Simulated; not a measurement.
# LuBi2H4Hf, r2SCANh: a self-consistent calculation at fixed positions

Program: an electronic-structure code (development build), plane waves with its own PAW datasets. The cell is a known structure type with other elements put in, then strained and with its atoms displaced. It was generated, and needn't be a real material.

## Input

Lengths are in Å, energies in eV and positions fractional. Keys for the starting density, mixing and convergence are left out.

```yaml
crystal:
  lattice:
    - [3.874107, 0.006707, -0.001394]
    - [0.006707, 3.76046, -0.001524]
    - [-0.003309, -0.003618, 9.129648]
  atoms:
    - { symbol: Lu, position: [0.027404, 0.01259, 0.013843] }
    - { symbol: Bi, position: [0.413195, 0.484959, 0.715495] }
    - { symbol: Bi, position: [0.444517, 0.447686, 0.235622] }
    - { symbol: H, position: [0.47952, 0.001673, 0.849244] }
    - { symbol: H, position: [0.947318, 0.462942, 0.838809] }
    - { symbol: H, position: [0.475654, 0.010536, 0.133686] }
    - { symbol: H, position: [0.074388, 0.399127, 0.148057] }
    - { symbol: Hf, position: [0.029847, 0.9904, 0.501296] }
kpoints:
  mp_grid: { grid: [3, 3, 1], shift: [0, 0, 0] }
magnetization:
  spin_polarized: false
scf:
  occupations: { method: fermi_dirac, width: 0.021 }
hamiltonian:
  pseudopotentials: { kind: paw }
  xc: r2scanh
basis:
  ecutwfc: 500
```

## Result

The hybrid ran on the mesh above. Its free energy and density were then corrected to a 5×5×2 mesh, by adding the change that an r2SCAN run showed between the two meshes.

- Free energy: -55352.6537 eV per cell, -6919.0817 eV per atom (its zero depends on the PAW datasets)
- Valence electrons: 85
- k-points at the start of the run: 5
- Spin: not polarised

Electrons near each atom are the smooth valence density's integral over a sphere (radii in Å: Lu 1.40, Bi 1.40, H 0.66, Hf 1.40). The spheres may overlap, only waves up to 11 Å⁻¹ are summed, and the values aren't ionic charges.

| Atom | Electrons |
|---|---|
| Lu 1 | 22.87 |
| Bi 2 | 12.85 |
| Bi 3 | 13.09 |
| H 4 | 0.63 |
| H 5 | 0.63 |
| H 6 | 0.72 |
| H 7 | 0.81 |
| Hf 8 | 23.61 |

Long-wave Fourier components of the smooth valence density, as its integral over the cell times exp(-iG·r), in electrons:

| h k l | d, Å | Re | Im |
|---|---|---|---|
| 0 0 1 | 9.130 | -0.48 | -2.00 |
| 0 0 2 | 4.565 | 19.8 | -10.6 |
| 1 0 0 | 3.874 | 20.7 | -16.0 |
| 0 1 0 | 3.760 | 19.9 | -5.16 |
| 1 0 -1 | 3.567 | -0.40 | 1.45 |
| 1 0 1 | 3.565 | 1.17 | 0.47 |
| 0 1 -1 | 3.478 | 3.49 | -1.28 |
| 0 1 1 | 3.476 | -1.45 | -4.92 |
| 0 0 3 | 3.043 | -0.57 | -2.91 |
| 1 0 -2 | 2.955 | 49.7 | -0.72 |
| 1 0 2 | 2.953 | 43.0 | 1.11 |
| 0 1 -2 | 2.904 | 48.8 | 1.75 |
| 0 1 2 | 2.901 | 46.2 | 4.08 |
| 1 1 0 | 2.703 | 39.9 | 1.72 |

This state isn't known to be the ground state.
